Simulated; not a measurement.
# Hg8S4O4, PBE: a self-consistent calculation at fixed positions

Program: an electronic-structure code (development build), plane waves with its own PAW datasets. The cell is a known structure type with other elements put in, then strained and with its atoms displaced. It was generated, and needn't be a real material.

## Input

Lengths are in Å, energies in eV and positions fractional. Keys for the starting density, mixing and convergence are left out.

```yaml
crystal:
  lattice:
    - [0.026689, 6.472239, 0.12875]
    - [8.457533, -3.202471, 0.033318]
    - [1.225055, -0.115902, -5.97997]
  atoms:
    - { symbol: Hg, position: [0.794533, 0.867463, 0.775359] }
    - { symbol: Hg, position: [0.956588, 0.145848, 0.714753] }
    - { symbol: Hg, position: [0.241792, 0.140406, 0.215738] }
    - { symbol: Hg, position: [0.051826, 0.871457, 0.250014] }
    - { symbol: Hg, position: [0.374464, 0.47749, 0.800749] }
    - { symbol: Hg, position: [0.826898, 0.521241, 0.739105] }
    - { symbol: Hg, position: [0.662012, 0.508704, 0.26182] }
    - { symbol: Hg, position: [0.172626, 0.51689, 0.304376] }
    - { symbol: S, position: [0.441581, 0.216791, 0.700092] }
    - { symbol: S, position: [0.193445, 0.771644, 0.836956] }
    - { symbol: S, position: [0.569175, 0.780377, 0.330106] }
    - { symbol: S, position: [0.799969, 0.23492, 0.16101] }
    - { symbol: O, position: [0.691913, 0.612303, 0.839965] }
    - { symbol: O, position: [0.033711, 0.395213, 0.642591] }
    - { symbol: O, position: [0.34376, 0.385829, 0.092991] }
    - { symbol: O, position: [0.941981, 0.621687, 0.329047] }
kpoints:
  mp_grid: { grid: [3, 2, 3], shift: [0.0, 0.0, 0.0] }
magnetization:
  spin_polarized: false
scf:
  occupations: { method: fermi_dirac }
  lower_state_search: "off"
hamiltonian:
  pseudopotentials: { kind: paw }
  xc: pbe
basis:
  ecutwfc: 420
```

## Result

- Free energy: -116363.8727 eV per cell, -7272.7420 eV per atom (its zero depends on the PAW datasets)
- Energy extrapolated to zero smearing: -116363.6660 eV per cell
- Valence electrons: 208
- k-points at the start of the run: 10
- Spin: not polarised

Electrons near each atom are the smooth valence density's integral over a sphere (radii in Å: Hg 1.40, S 1.32, O 0.95). The spheres may overlap, only waves up to 11 Å⁻¹ are summed, and the values aren't ionic charges.

| Atom | Electrons |
|---|---|
| Hg 1 | 18.76 |
| Hg 2 | 18.77 |
| Hg 3 | 18.83 |
| Hg 4 | 18.84 |
| Hg 5 | 19.15 |
| Hg 6 | 19.66 |
| Hg 7 | 18.92 |
| Hg 8 | 18.60 |
| S 9 | 5.00 |
| S 10 | 4.98 |
| S 11 | 5.00 |
| S 12 | 4.94 |
| O 13 | 6.19 |
| O 14 | 5.60 |
| O 15 | 5.78 |
| O 16 | 5.83 |

Long-wave Fourier components of the smooth valence density, as its integral over the cell times exp(-iG·r), in electrons:

| h k l | d, Å | Re | Im |
|---|---|---|---|
| 0 1 0 | 8.317 | -39.3 | 1.30 |
| 1 0 0 | 6.061 | 33.7 | 2.65 |
| 1 -1 0 | 5.997 | 49.1 | -10.4 |
| 0 0 1 | 5.990 | 2.54 | 1.31 |
| 0 1 1 | 5.368 | 7.69 | -2.75 |
| 1 -1 -1 | 4.481 | 49.2 | -11.7 |
| 0 1 -1 | 4.475 | -0.84 | 0.55 |
| 1 0 1 | 4.330 | -49.6 | -3.24 |
| 1 1 0 | 4.243 | 0.15 | 1.37 |
| 1 0 -1 | 4.194 | 23.8 | -5.01 |
| 1 -2 0 | 4.177 | -1.14 | 5.07 |
| 0 2 0 | 4.159 | 39.1 | -3.89 |
| 1 -1 1 | 4.031 | -17.4 | 1.93 |
| 0 2 1 | 3.767 | -7.99 | 4.43 |

This state isn't known to be the ground state.
